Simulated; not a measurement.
# SnCoS4Cu2, PBE +U: a self-consistent calculation at fixed positions

Program: an electronic-structure code (development build), plane waves with its own PAW datasets. The cell is strained, with displaced atoms. It was generated, and needn't be a real material.

## Input

Lengths are in Å, energies in eV and positions fractional. Keys for the starting density, mixing and convergence are left out.

```yaml
crystal:
  lattice:
    - [-0.073364, 5.619543, 0.00347]
    - [5.585266, -0.073364, -0.147878]
    - [2.903799, 2.769621, -5.368948]
  atoms:
    - { symbol: Sn, position: [0.489798, 0.479544, 0.991214], spin: 0.0 }
    - { symbol: Co, position: [0.019845, 0.991033, 0.999248], spin: 3.0 }
    - { symbol: S, position: [0.377328, 0.359182, 0.729229], spin: 0.0 }
    - { symbol: S, position: [0.617382, 0.122354, 0.272539], spin: 0.0 }
    - { symbol: S, position: [0.891561, 0.889024, 0.749341], spin: 0.0 }
    - { symbol: S, position: [0.098363, 0.620832, 0.269397], spin: 0.0 }
    - { symbol: Cu, position: [0.752001, 0.249659, 0.513377], spin: 1.0 }
    - { symbol: Cu, position: [0.227561, 0.736105, 0.512592], spin: 1.0 }
kpoints:
  mp_grid: { grid: [4, 4, 4], shift: [0.0, 0.0, 0.0] }
magnetization:
  spin_polarized: true
scf:
  occupations: { method: fermi_dirac }
hamiltonian:
  pseudopotentials: { kind: paw }
  xc: pbe
  hubbard:
    projectors: all-electron-ortho-atomic
    sites:
      - { species: Co, l: d, u_eff: 5.57 }
      - { species: Cu, l: d, u_eff: 4.67 }
    double_counting: amf
basis:
  ecutwfc: 420
```

## Result

- Free energy: -28013.6428 eV per cell, -3501.7054 eV per atom (its zero depends on the PAW datasets)
- Energy extrapolated to zero smearing: -28013.6309 eV per cell
- Valence electrons: 93
- k-points at the start of the run: 36
- Spin: collinear
- Total spin moment of the cell: about 1.0 μB

Electrons near each atom are the smooth valence density's integral over a sphere (radii in Å: Sn 1.40, Co 1.39, S 1.32, Cu 1.40). The spheres may overlap, only waves up to 11 Å⁻¹ are summed, and the values aren't ionic charges. The spin moments are the program's own, from other spheres that don't overlap.

| Atom | Electrons | Spin moment, μB |
|---|---|---|
| Sn 1 | 12.25 | 0.00 |
| Co 2 | 16.32 | 0.72 |
| S 3 | 5.49 | 0.02 |
| S 4 | 5.37 | -0.01 |
| S 5 | 5.40 | 0.02 |
| S 6 | 5.46 | 0.03 |
| Cu 7 | 18.75 | 0.02 |
| Cu 8 | 18.55 | 0.02 |

Long-wave Fourier components of the smooth valence density, as its integral over the cell times exp(-iG·r), in electrons:

| h k l | d, Å | Re | Im |
|---|---|---|---|
| 0 0 1 | 5.291 | -9.87 | 3.49 |
| 0 1 1 | 5.048 | 6.38 | 0.03 |
| 1 0 0 | 4.963 | 6.99 | -2.25 |
| 1 0 1 | 4.962 | 2.24 | -2.75 |
| 0 1 0 | 4.827 | 3.09 | -1.21 |
| 1 -1 0 | 4.011 | -8.82 | -4.96 |
| 1 1 1 | 3.907 | -8.57 | 0.51 |
| 1 -1 -1 | 3.258 | 51.8 | -12.2 |
| 1 1 2 | 3.202 | 50.3 | -11.3 |
| 1 -1 1 | 3.138 | 50.7 | 7.18 |
| 1 1 0 | 3.088 | 49.4 | 14.8 |
| 0 1 2 | 3.057 | 2.39 | -0.14 |
| 1 0 -1 | 2.988 | 1.96 | -1.82 |
| 1 0 2 | 2.987 | 5.83 | -2.74 |

This state isn't known to be the ground state.
